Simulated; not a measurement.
# ScZn2, r2SCAN: a self-consistent calculation at fixed positions

Program: an electronic-structure code (development build), plane waves with its own PAW datasets. The cell is a known structure type with other elements put in, at an estimated volume. It was generated, and needn't be a real material.

## Input

Lengths are in Å, energies in eV and positions fractional. Keys for the starting density, mixing and convergence are left out.

```yaml
crystal:
  lattice:
    - [1.790131, 3.100595, 0.0]
    - [-1.790131, 3.100595, 0.0]
    - [0.0, 0.0, 3.785687]
  atoms:
    - { symbol: Sc, position: [0.0, 0.0, 0.0] }
    - { symbol: Zn, position: [0.3333, 0.3334, 0.5] }
    - { symbol: Zn, position: [0.6666, 0.6667, 0.5] }
kpoints:
  mp_grid: { grid: [6, 6, 5], shift: [0.0, 0.0, 0.0] }
magnetization:
  spin_polarized: false
scf:
  occupations: { method: fermi_dirac, width: 0.0497 }
  lower_state_search: "off"
hamiltonian:
  pseudopotentials: { kind: paw }
  xc: r2scan
basis:
  ecutwfc: 500
```

## Result

- Free energy: -8790.7792 eV per cell, -2930.2597 eV per atom (its zero depends on the PAW datasets)
- Energy extrapolated to zero smearing: -8790.7696 eV per cell
- Valence electrons: 35
- k-points at the start of the run: 39
- Spin: not polarised

Electrons near each atom are the smooth valence density's integral over a sphere (radii in Å: Sc 1.40, Zn 1.40). The spheres may overlap, only waves up to 11 Å⁻¹ are summed, and the values aren't ionic charges.

| Atom | Electrons |
|---|---|
| Sc 1 | 9.59 |
| Zn 2 | 12.48 |
| Zn 3 | 12.48 |

Long-wave Fourier components of the smooth valence density, as the integral over the cell of the density times exp(-iG·r), in electrons:

| h k l | d, Å | Re | Im |
|---|---|---|---|
| 0 0 1 | 3.786 | -11.4 | 0.00 |
| 0 1 0 | 3.101 | -2.14 | 0.00 |
| 1 0 0 | 3.101 | -2.14 | 0.00 |
| 1 1 0 | 3.101 | -2.13 | 0.00 |
| 1 0 1 | 2.399 | 12.3 | 0.00 |
| 1 0 -1 | 2.399 | 12.3 | 0.00 |
| 0 1 1 | 2.399 | 12.3 | 0.00 |
| 0 1 -1 | 2.399 | 12.3 | 0.00 |
| 1 1 1 | 2.399 | 12.3 | 0.00 |
| 1 1 -1 | 2.399 | 12.3 | 0.00 |
| 0 0 2 | 1.893 | 15.8 | 0.00 |
| 1 -1 0 | 1.790 | 14.9 | 0.01 |
| 1 2 0 | 1.790 | 14.9 | 0.00 |
| 2 1 0 | 1.790 | 14.9 | 0.00 |

This state isn't known to be the ground state.
